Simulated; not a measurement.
# ReO6MgSr2, PBE +U: a self-consistent calculation at fixed positions

Program: an electronic-structure code (development build), plane waves with its own PAW datasets. The cell is strained, with displaced atoms. It was generated, and needn't be a real material.

## Input

Lengths are in Å, energies in eV and positions fractional. Keys for the starting density, mixing and convergence are left out.

```yaml
crystal:
  lattice:
    - [0.008689, 5.621101, 0.005566]
    - [5.728466, 0.008689, -0.009889]
    - [2.875611, 2.810937, -4.008824]
  atoms:
    - { symbol: Re, position: [0.00797, 0.975318, 0.01715], spin: 2.0 }
    - { symbol: O, position: [0.224154, 0.266272, 0.004058], spin: 0.0 }
    - { symbol: O, position: [0.261512, 0.771773, 0.002209], spin: 0.0 }
    - { symbol: O, position: [0.740153, 0.779147, 0.991217], spin: 0.0 }
    - { symbol: O, position: [0.75239, 0.258699, 0.996846], spin: 0.0 }
    - { symbol: Mg, position: [0.461835, 0.472725, 0.057355], spin: 0.0 }
    - { symbol: O, position: [0.230396, 0.247706, 0.495603], spin: 0.0 }
    - { symbol: O, position: [0.767069, 0.770254, 0.47872], spin: 0.0 }
    - { symbol: Sr, position: [0.747885, 0.251713, 0.483414], spin: 0.0 }
    - { symbol: Sr, position: [0.245302, 0.748591, 0.514095], spin: 0.0 }
kpoints:
  mp_grid: { grid: [4, 4, 5], shift: [0.5, 0.0, 0.5] }
magnetization:
  spin_polarized: true
scf:
  occupations: { method: methfessel_paxton, width: 0.0532 }
hamiltonian:
  pseudopotentials: { kind: paw }
  xc: pbe
  hubbard:
    projectors: all-electron-ortho-atomic
    sites:
      - { species: Re, l: d, u_eff: 3.33 }
      - { species: O, l: p, u_eff: 0.0 }
    v: [{ species: [Re, O], l: [d, p], v: 0.61, r_cut: 2.202 }]
basis:
  ecutwfc: 420
```

## Result

- Free energy: -23290.6204 eV per cell, -2329.0620 eV per atom (its zero depends on the PAW datasets)
- Energy extrapolated to zero smearing: -23290.6204 eV per cell
- Valence electrons: 81
- k-points at the start of the run: 40
- Spin: collinear
- Total spin moment of the cell: about 1.0 μB

Electrons near each atom are the smooth valence density's integral over a sphere (radii in Å: Re 1.40, O 0.95, Mg 1.40, Sr 1.40). The spheres may overlap, only waves up to 11 Å⁻¹ are summed, and the values aren't ionic charges. The spin moments are the program's own, from other spheres that don't overlap.

| Atom | Electrons | Spin moment, μB |
|---|---|---|
| Re 1 | 14.31 | 0.40 |
| O 2 | 5.70 | 0.04 |
| O 3 | 5.77 | -0.01 |
| O 4 | 5.68 | 0.04 |
| O 5 | 5.65 | -0.01 |
| Mg 6 | 10.26 | 0.00 |
| O 7 | 5.74 | 0.03 |
| O 8 | 5.73 | 0.09 |
| Sr 9 | 8.02 | 0.00 |
| Sr 10 | 8.01 | 0.00 |

Long-wave Fourier components of the smooth valence density, as its integral over the cell times exp(-iG·r), in electrons:

| h k l | d, Å | Re | Im |
|---|---|---|---|
| 0 1 1 | 4.668 | 2.13 | 1.93 |
| 0 1 0 | 4.652 | 4.24 | -0.13 |
| 1 0 0 | 4.606 | 4.55 | -2.38 |
| 1 0 1 | 4.598 | 2.77 | -0.50 |
| 1 1 1 | 4.018 | 16.0 | -0.86 |
| 0 0 1 | 4.007 | 15.6 | -4.67 |
| 1 -1 0 | 4.006 | 15.7 | 0.94 |
| 0 2 1 | 2.864 | 14.8 | 5.23 |
| 1 1 2 | 2.839 | 13.8 | -4.81 |
| 1 -1 -1 | 2.838 | 13.4 | 4.07 |
| 1 1 0 | 2.836 | 13.8 | 3.26 |
| 1 -1 1 | 2.827 | 13.4 | -3.56 |
| 2 0 1 | 2.811 | 14.2 | -0.82 |
| 1 2 2 | 2.436 | 0.49 | 1.03 |

This state isn't known to be the ground state.
